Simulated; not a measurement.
# Li4V4O12, PBE +U: a self-consistent calculation at fixed positions

Program: an electronic-structure code (development build), plane waves with its own PAW datasets. The cell is a known structure type with other elements put in, at an estimated volume. It was generated, and needn't be a real material.

## Input

Lengths are in Å, energies in eV and positions fractional. Keys for the starting density, mixing and convergence are left out.

```yaml
crystal:
  lattice:
    - [2.44198616, 4.22963796, 0.0]
    - [-2.44198616, 4.22963796, 0.0]
    - [0.0, -5.6395186, 9.52748937]
  atoms:
    - { symbol: Li, position: [0.357, 0.357, 0.0355] }
    - { symbol: Li, position: [0.357, 0.357, 0.5355] }
    - { symbol: Li, position: [0.643, 0.643, 0.4645] }
    - { symbol: Li, position: [0.643, 0.643, 0.9645] }
    - { symbol: V, position: [0.1494, 0.1494, 0.2241] }
    - { symbol: V, position: [0.1494, 0.1494, 0.7241] }
    - { symbol: V, position: [0.8506, 0.8506, 0.2759] }
    - { symbol: V, position: [0.8506, 0.8506, 0.7759] }
    - { symbol: O, position: [0.545, 0.981, 0.3585] }
    - { symbol: O, position: [0.545, 0.981, 0.8585] }
    - { symbol: O, position: [0.191, 0.545, 0.3585] }
    - { symbol: O, position: [0.191, 0.545, 0.8585] }
    - { symbol: O, position: [0.981, 0.191, 0.3585] }
    - { symbol: O, position: [0.981, 0.191, 0.8585] }
    - { symbol: O, position: [0.455, 0.019, 0.1415] }
    - { symbol: O, position: [0.455, 0.019, 0.6415] }
    - { symbol: O, position: [0.809, 0.455, 0.1415] }
    - { symbol: O, position: [0.809, 0.455, 0.6415] }
    - { symbol: O, position: [0.019, 0.809, 0.1415] }
    - { symbol: O, position: [0.019, 0.809, 0.6415] }
kpoints:
  mp_grid: { grid: [5, 5, 2], shift: [0.0, 0.0, 0.5] }
magnetization:
  spin_polarized: true
scf:
  occupations: { method: gaussian, width: 0.0776 }
hamiltonian:
  pseudopotentials: { kind: paw }
  xc: pbe
  hubbard: { projectors: atomic, sites: [{ species: V, l: d, u_eff: 4.98 }] }
basis:
  ecutwfc: 420
```

## Result

- Free energy: -19268.1525 eV per cell, -963.4076 eV per atom (its zero depends on the PAW datasets)
- Energy extrapolated to zero smearing: -19268.1525 eV per cell
- Valence electrons: 136
- k-points at the start of the run: 25
- Spin: collinear, with every site's spin moment under 0.01 μB

Electrons near each atom are the smooth valence density's integral over a sphere (radii in Å: Li 1.40, V 1.40, O 0.95). The spheres may overlap, only waves up to 11 Å⁻¹ are summed, and the values aren't ionic charges.

| Atom | Electrons |
|---|---|
| Li 1 | 2.96 |
| Li 2 | 2.96 |
| Li 3 | 2.96 |
| Li 4 | 2.96 |
| V 5 | 14.42 |
| V 6 | 14.42 |
| V 7 | 14.42 |
| V 8 | 14.42 |
| O 9 | 5.76 |
| O 10 | 5.76 |
| O 11 | 5.76 |
| O 12 | 5.76 |
| O 13 | 5.76 |
| O 14 | 5.76 |
| O 15 | 5.76 |
| O 16 | 5.76 |
| O 17 | 5.76 |
| O 18 | 5.76 |
| O 19 | 5.76 |
| O 20 | 5.76 |

Long-wave Fourier components of the smooth valence density, as its integral over the cell times exp(-iG·r), in electrons:

| h k l | d, Å | Re | Im |
|---|---|---|---|
| 0 0 2 | 4.764 | -44.3 | 0.00 |
| 1 1 -2 | 4.056 | 25.7 | 0.00 |
| 0 1 0 | 4.056 | 25.7 | 0.00 |
| 1 0 0 | 4.056 | 25.7 | 0.00 |
| 1 1 0 | 3.640 | -24.8 | 0.00 |
| 0 1 -2 | 3.640 | -24.8 | 0.00 |
| 1 0 -2 | 3.640 | -24.8 | 0.00 |
| 1 1 -4 | 2.729 | -23.7 | 0.00 |
| 0 1 2 | 2.729 | -23.7 | 0.00 |
| 1 0 2 | 2.729 | -23.7 | 0.00 |
| 1 2 -2 | 2.442 | 14.6 | 0.00 |
| 2 1 -2 | 2.442 | 14.6 | 0.00 |
| 1 -1 0 | 2.442 | 14.6 | 0.00 |
| 0 0 4 | 2.382 | -15.2 | 0.00 |

This state isn't known to be the ground state.
